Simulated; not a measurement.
# Cl4TmTl2, a composed functional: a self-consistent calculation at fixed positions

Program: an electronic-structure code (development build), plane waves with its own PAW datasets. The cell is a known structure type with other elements put in, then strained and with its atoms displaced. It was generated, and needn't be a real material.

## Input

Lengths are in Å, energies in eV and positions fractional. Keys for the starting density, mixing and convergence are left out.

```yaml
crystal:
  lattice:
    - [0.19044, 5.267733, 0.163966]
    - [5.359549, 0.19044, 0.15269]
    - [2.532773, 2.468978, -8.022817]
  atoms:
    - { symbol: Cl, position: [0.159882, 0.168268, 0.679094] }
    - { symbol: Cl, position: [0.854938, 0.863348, 0.316308] }
    - { symbol: Tm, position: [0.99096, 0.007074, 0.000836] }
    - { symbol: Tl, position: [0.347601, 0.344043, 0.287179] }
    - { symbol: Tl, position: [0.644643, 0.673013, 0.705867] }
    - { symbol: Cl, position: [0.978374, 0.499437, 0.994052] }
    - { symbol: Cl, position: [0.5025, 0.00251, 0.973617] }
kpoints:
  mp_grid: { grid: [4, 4, 3], shift: [0.5, 0.0, 0.5] }
magnetization:
  spin_polarized: false
scf:
  occupations: { method: fermi_dirac }
  lower_state_search: "off"
hamiltonian:
  pseudopotentials: { kind: paw }
  xc:
    exchange: { pbe: { weight: 1.0, kappa: 0.759, mu: 0.1873 } }
    correlation: lda
basis:
  ecutwfc: 420
```

## Result

- Free energy: -40291.1742 eV per cell, -5755.8820 eV per atom (its zero depends on the PAW datasets)
- Energy extrapolated to zero smearing: -40290.9786 eV per cell
- Valence electrons: 77
- k-points at the start of the run: 24
- Spin: not polarised

Electrons near each atom are the smooth valence density's integral over a sphere (radii in Å: Cl 1.28, Tm 1.40, Tl 1.40). The spheres may overlap, only waves up to 11 Å⁻¹ are summed, and the values aren't ionic charges.

| Atom | Electrons |
|---|---|
| Cl 1 | 6.24 |
| Cl 2 | 6.25 |
| Tm 3 | 21.00 |
| Tl 4 | 11.09 |
| Tl 5 | 11.10 |
| Cl 6 | 6.29 |
| Cl 7 | 6.31 |

Long-wave Fourier components of the smooth valence density, as its integral over the cell times exp(-iG·r), in electrons:

| h k l | d, Å | Re | Im |
|---|---|---|---|
| 0 0 1 | 8.160 | 22.9 | 1.01 |
| 0 1 0 | 5.162 | 15.8 | -1.10 |
| 1 0 0 | 5.088 | 14.1 | 1.36 |
| 0 1 1 | 4.997 | 11.1 | -0.40 |
| 1 0 1 | 4.913 | 12.6 | 0.38 |
| 0 0 2 | 4.080 | 5.81 | 0.86 |
| 0 1 -1 | 3.921 | 25.1 | -1.58 |
| 1 0 -1 | 3.896 | 24.5 | 3.06 |
| 1 1 1 | 3.881 | 35.0 | -2.71 |
| 0 1 2 | 3.712 | 22.7 | 0.59 |
| 1 0 2 | 3.670 | 23.7 | 1.54 |
| 1 1 0 | 3.625 | -0.77 | 0.33 |
| 1 -1 0 | 3.622 | 33.6 | 2.92 |
| 1 1 2 | 3.396 | 2.95 | -1.64 |

This state isn't known to be the ground state.
